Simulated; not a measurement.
# Ca4N4Sb2, Hartree-Fock: a self-consistent calculation at fixed positions

Program: an electronic-structure code (development build), plane waves with its own PAW datasets. The cell is a known structure type with other elements put in, at an estimated volume. It was generated, and needn't be a real material.

## Input

Lengths are in Å, energies in eV and positions fractional. Keys for the starting density, mixing and convergence are left out.

```yaml
crystal:
  lattice:
    - [7.512043, 0.0, 0.0]
    - [0.0, 7.512043, 0.0]
    - [0.0, 0.0, 3.575089]
  atoms:
    - { symbol: Ca, position: [0.1733, 0.6733, 0.5] }
    - { symbol: Ca, position: [0.3267, 0.1733, 0.5] }
    - { symbol: Ca, position: [0.8267, 0.3267, 0.5] }
    - { symbol: Ca, position: [0.6733, 0.8267, 0.5] }
    - { symbol: "N", position: [0.62284, 0.12284, 0.0] }
    - { symbol: "N", position: [0.87716, 0.62284, 0.0] }
    - { symbol: "N", position: [0.37716, 0.87716, 0.0] }
    - { symbol: "N", position: [0.12284, 0.37716, 0.0] }
    - { symbol: Sb, position: [0.0, 0.0, 0.0] }
    - { symbol: Sb, position: [0.5, 0.5, 0.0] }
kpoints:
  mp_grid: { grid: [1, 1, 3], shift: [0, 0, 0] }
magnetization:
  spin_polarized: false
scf:
  occupations: { method: fermi_dirac }
hamiltonian:
  pseudopotentials: { kind: paw }
  xc: hf
basis:
  ecutwfc: 420
```

## Result

The hybrid ran on the mesh above. Its free energy and density were then corrected to a 3×3×5 mesh, by adding the change that a PBE run showed between the two meshes.

- Free energy: -21544.0696 eV per cell, -2154.4070 eV per atom (its zero depends on the PAW datasets)
- Valence electrons: 90
- k-points at the start of the run: 2
- Spin: not polarised

Electrons near each atom are the smooth valence density's integral over a sphere (radii in Å: Ca 1.40, N 1.02, Sb 1.40). The spheres may overlap, only waves up to 11 Å⁻¹ are summed, and the values aren't ionic charges.

| Atom | Electrons |
|---|---|
| Ca 1 | 8.27 |
| Ca 2 | 8.27 |
| Ca 3 | 8.27 |
| Ca 4 | 8.27 |
| N 5 | 4.43 |
| N 6 | 4.43 |
| N 7 | 4.43 |
| N 8 | 4.43 |
| Sb 9 | 12.91 |
| Sb 10 | 12.91 |

Long-wave Fourier components of the smooth valence density, as its integral over the cell times exp(-iG·r), in electrons:

| h k l | d, Å | Re | Im |
|---|---|---|---|
| 1 1 0 | 5.312 | 8.35 | 0.00 |
| 1 -1 0 | 5.312 | 8.35 | 0.00 |
| 0 2 0 | 3.756 | 6.29 | 0.00 |
| 2 0 0 | 3.756 | 6.29 | 0.00 |
| 0 0 1 | 3.575 | 10.3 | 0.00 |
| 1 2 0 | 3.360 | -6.91 | 0.00 |
| 1 -2 0 | 3.360 | 6.91 | 0.00 |
| 2 1 0 | 3.360 | 6.91 | 0.00 |
| 2 -1 0 | 3.360 | -6.91 | 0.00 |
| 1 1 1 | 2.966 | 15.3 | 0.00 |
| 1 1 -1 | 2.966 | 15.3 | 0.00 |
| 1 -1 1 | 2.966 | 15.3 | 0.00 |
| 1 -1 -1 | 2.966 | 15.3 | 0.00 |
| 2 2 0 | 2.656 | 22.5 | 0.00 |

This state isn't known to be the ground state.
